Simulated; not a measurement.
# C2Cl2O4Pb2, r2SCAN: a self-consistent calculation at fixed positions

Program: an electronic-structure code (development build), plane waves with its own PAW datasets. The cell is a slab in vacuum. It was generated, and needn't be a real material.

## Input

Lengths are in Å, energies in eV and positions fractional. Keys for the starting density, mixing and convergence are left out.

```yaml
crystal:
  lattice:
    - [4.55904, 0.0, 0.0]
    - [0.15116, -4.165187, 0.0]
    - [0.0, 0.0, 24.83526825]
  atoms:
    - { symbol: C, position: [0.418451, 0.662956, 0.38419547] }
    - { symbol: C, position: [0.690758, 0.396105, 0.38609389] }
    - { symbol: Cl, position: [0.420699, 0.358139, 0.53109372] }
    - { symbol: Cl, position: [0.951002, 0.845378, 0.61759957] }
    - { symbol: O, position: [0.422671, 0.841649, 0.42687377] }
    - { symbol: O, position: [0.235866, 0.701004, 0.34225521] }
    - { symbol: O, position: [0.703994, 0.220173, 0.34552556] }
    - { symbol: O, position: [0.868677, 0.360105, 0.42843657] }
    - { symbol: Pb, position: [0.901915, 0.838732, 0.48789289] }
    - { symbol: Pb, position: [0.468727, 0.357328, 0.65774479] }
kpoints:
  mp_grid: { grid: [4, 4, 1], shift: [0.0, 0.5, 0.0] }
magnetization:
  spin_polarized: false
scf:
  occupations: { method: fermi_dirac }
  lower_state_search: "off"
hamiltonian:
  pseudopotentials: { kind: paw }
  xc: r2scan
efield:
  axis: 3
  dipole_correction: true
basis:
  ecutwfc: 500
```

## Result

- Free energy: -28783.8992 eV per cell, -2878.3899 eV per atom (its zero depends on the PAW datasets)
- Energy extrapolated to zero smearing: -28783.8019 eV per cell
- Valence electrons: 74
- k-points at the start of the run: 8
- Spin: not polarised

Electrons near each atom are the smooth valence density's integral over a sphere (radii in Å: C 1.06, Cl 1.28, O 0.95, Pb 1.40). The spheres may overlap, only waves up to 11 Å⁻¹ are summed, and the values aren't ionic charges.

| Atom | Electrons |
|---|---|
| C 1 | 4.98 |
| C 2 | 5.21 |
| Cl 3 | 6.15 |
| Cl 4 | 6.13 |
| O 5 | 5.88 |
| O 6 | 5.68 |
| O 7 | 5.83 |
| O 8 | 5.85 |
| Pb 9 | 11.69 |
| Pb 10 | 11.71 |

Long-wave Fourier components of the smooth valence density, as its integral over the cell times exp(-iG·r), in electrons:

| h k l | d, Å | Re | Im |
|---|---|---|---|
| 0 0 1 | 24.835 | -56.6 | -3.98 |
| 0 0 2 | 12.418 | 18.4 | 8.32 |
| 0 0 3 | 8.278 | 11.7 | -11.5 |
| 0 0 4 | 6.209 | -15.6 | 11.3 |
| 0 0 5 | 4.967 | -0.54 | -7.60 |
| 1 0 0 | 4.556 | -7.04 | 5.36 |
| 1 0 1 | 4.481 | 4.94 | -8.36 |
| 1 0 -1 | 4.481 | -0.35 | -2.85 |
| 1 0 2 | 4.277 | 3.25 | 7.33 |
| 1 0 -2 | 4.277 | 11.5 | 3.97 |
| 0 1 0 | 4.165 | -5.82 | 1.80 |
| 0 0 6 | 4.139 | 16.2 | 2.72 |
| 0 1 1 | 4.108 | 7.90 | -4.85 |
| 0 1 -1 | 4.108 | -2.70 | -2.86 |

This state isn't known to be the ground state.
